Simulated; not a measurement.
# Na2Te2, r2SCAN: a self-consistent calculation at fixed positions

Program: an electronic-structure code (development build), plane waves with its own PAW datasets. The cell is a known structure type with other elements put in, at an estimated volume. It was generated, and needn't be a real material.

## Input

Lengths are in Å, energies in eV and positions fractional. Keys for the starting density, mixing and convergence are left out.

```yaml
crystal:
  lattice:
    - [2.057956, 3.564481, 0.0]
    - [-2.057956, 3.564481, 0.0]
    - [0.0, 0.0, 6.396264]
  atoms:
    - { symbol: Na, position: [0.0, 0.0, 0.0] }
    - { symbol: Na, position: [0.0, 0.0, 0.5] }
    - { symbol: Te, position: [0.33333, 0.33334, 0.25] }
    - { symbol: Te, position: [0.66666, 0.66667, 0.75] }
kpoints:
  mp_grid: { grid: [5, 5, 3], shift: [0.0, 0.0, 0.5] }
magnetization:
  spin_polarized: false
scf:
  occupations: { method: fermi_dirac, width: 0.0212 }
  lower_state_search: "off"
hamiltonian:
  pseudopotentials: { kind: paw }
  xc: r2scan
basis:
  ecutwfc: 500
```

## Result

- Free energy: -16967.7974 eV per cell, -4241.9494 eV per atom (its zero depends on the PAW datasets)
- Energy extrapolated to zero smearing: -16967.7942 eV per cell
- Valence electrons: 50
- k-points at the start of the run: 10
- Spin: not polarised

Electrons near each atom are the smooth valence density's integral over a sphere (radii in Å: Na 1.40, Te 1.40). The spheres may overlap, only waves up to 11 Å⁻¹ are summed, and the values aren't ionic charges.

| Atom | Electrons |
|---|---|
| Na 1 | 8.56 |
| Na 2 | 8.56 |
| Te 3 | 14.14 |
| Te 4 | 14.14 |

Long-wave Fourier components of the smooth valence density, as the integral over the cell of the density times exp(-iG·r), in electrons:

| h k l | d, Å | Re | Im |
|---|---|---|---|
| 0 1 0 | 3.564 | 3.42 | 0.00 |
| 1 0 0 | 3.564 | 3.42 | 0.00 |
| 1 1 0 | 3.564 | 3.42 | 0.00 |
| 0 0 2 | 3.198 | -6.22 | 0.00 |
| 0 1 1 | 3.114 | -16.8 | 0.00 |
| 0 1 -1 | 3.114 | 16.8 | 0.00 |
| 1 0 1 | 3.114 | -16.8 | 0.00 |
| 1 0 -1 | 3.114 | 16.8 | 0.00 |
| 1 1 1 | 3.114 | 16.8 | 0.00 |
| 1 1 -1 | 3.114 | -16.8 | 0.00 |
| 0 1 2 | 2.380 | 19.3 | 0.00 |
| 0 1 -2 | 2.380 | 19.3 | 0.00 |
| 1 0 2 | 2.380 | 19.3 | 0.00 |
| 1 0 -2 | 2.380 | 19.3 | 0.00 |

This state isn't known to be the ground state.
